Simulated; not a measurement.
# Te3FEu2, PBE0: a self-consistent calculation at fixed positions

Program: an electronic-structure code (development build), plane waves with its own PAW datasets. The cell is a crystal's, with a point defect. It was generated, and needn't be a real material.

## Input

Lengths are in Å, energies in eV and positions fractional. Keys for the starting density, mixing and convergence are left out.

```yaml
crystal:
  lattice:
    - [4.417262, 0.000723, 0.00121]
    - [0.000723, 4.414994, -0.002771]
    - [0.002478, -0.005676, 9.055042]
  atoms:
    - { symbol: Te, position: [0.005011, 0.550064, 0.318392] }
    - { symbol: Te, position: [0.575373, 0.945054, 0.71004] }
    - { symbol: Te, position: [0.961717, 0.023292, 0.962722] }
    - { symbol: F, position: [0.555079, 0.492299, 0.994149] }
    - { symbol: Eu, position: [0.999086, 0.473014, 0.743411], spin: 7.0 }
    - { symbol: Eu, position: [0.500061, 0.985512, 0.309054], spin: -7.0 }
kpoints:
  mp_grid: { grid: [2, 2, 1], shift: [0, 0, 0] }
magnetization:
  spin_polarized: true
scf:
  occupations: { method: fermi_dirac }
hamiltonian:
  pseudopotentials: { kind: paw }
  xc: pbe0
basis:
  ecutwfc: 420
```

## Result

The hybrid ran on the mesh above. Its free energy and density were then corrected to a 4×4×2 mesh, by adding the change that a PBE run showed between the two meshes.

- Free energy: -39296.8705 eV per cell, -6549.4784 eV per atom (its zero depends on the PAW datasets)
- Valence electrons: 89
- k-points at the start of the run: 4
- Spin: collinear
- Total spin moment of the cell: about -0.6 μB

Electrons near each atom are the smooth valence density's integral over a sphere (radii in Å: Te 1.40, F 0.96, Eu 1.40). The spheres may overlap, only waves up to 11 Å⁻¹ are summed, and the values aren't ionic charges. The spin moments are the program's own, from other spheres that don't overlap.

| Atom | Electrons | Spin moment, μB |
|---|---|---|
| Te 1 | 14.25 | 0.10 |
| Te 2 | 14.25 | -0.05 |
| Te 3 | 14.06 | -0.17 |
| F 4 | 6.65 | -0.07 |
| Eu 5 | 14.89 | 6.60 |
| Eu 6 | 14.81 | -6.78 |

Long-wave Fourier components of the smooth valence density, as its integral over the cell times exp(-iG·r), in electrons:

| h k l | d, Å | Re | Im |
|---|---|---|---|
| 0 0 1 | 9.055 | 5.18 | 5.63 |
| 0 0 2 | 4.527 | -23.7 | 17.2 |
| 1 0 0 | 4.417 | 7.35 | 10.4 |
| 0 1 0 | 4.415 | 5.39 | 4.94 |
| 1 0 1 | 3.971 | 0.31 | 8.41 |
| 0 1 -1 | 3.970 | -0.12 | -5.02 |
| 1 0 -1 | 3.969 | 12.7 | -1.26 |
| 0 1 1 | 3.966 | 5.72 | -4.42 |
| 0 1 -2 | 3.163 | 4.04 | -5.56 |
| 1 0 2 | 3.163 | 3.20 | 8.20 |
| 1 0 -2 | 3.161 | 0.31 | -7.69 |
| 0 1 2 | 3.159 | 2.53 | -5.28 |
| 1 1 0 | 3.123 | -23.5 | 1.24 |
| 1 -1 0 | 3.122 | -21.5 | 8.42 |

A later search on this cell and these settings reached a lower state, so the state above isn't the ground state.
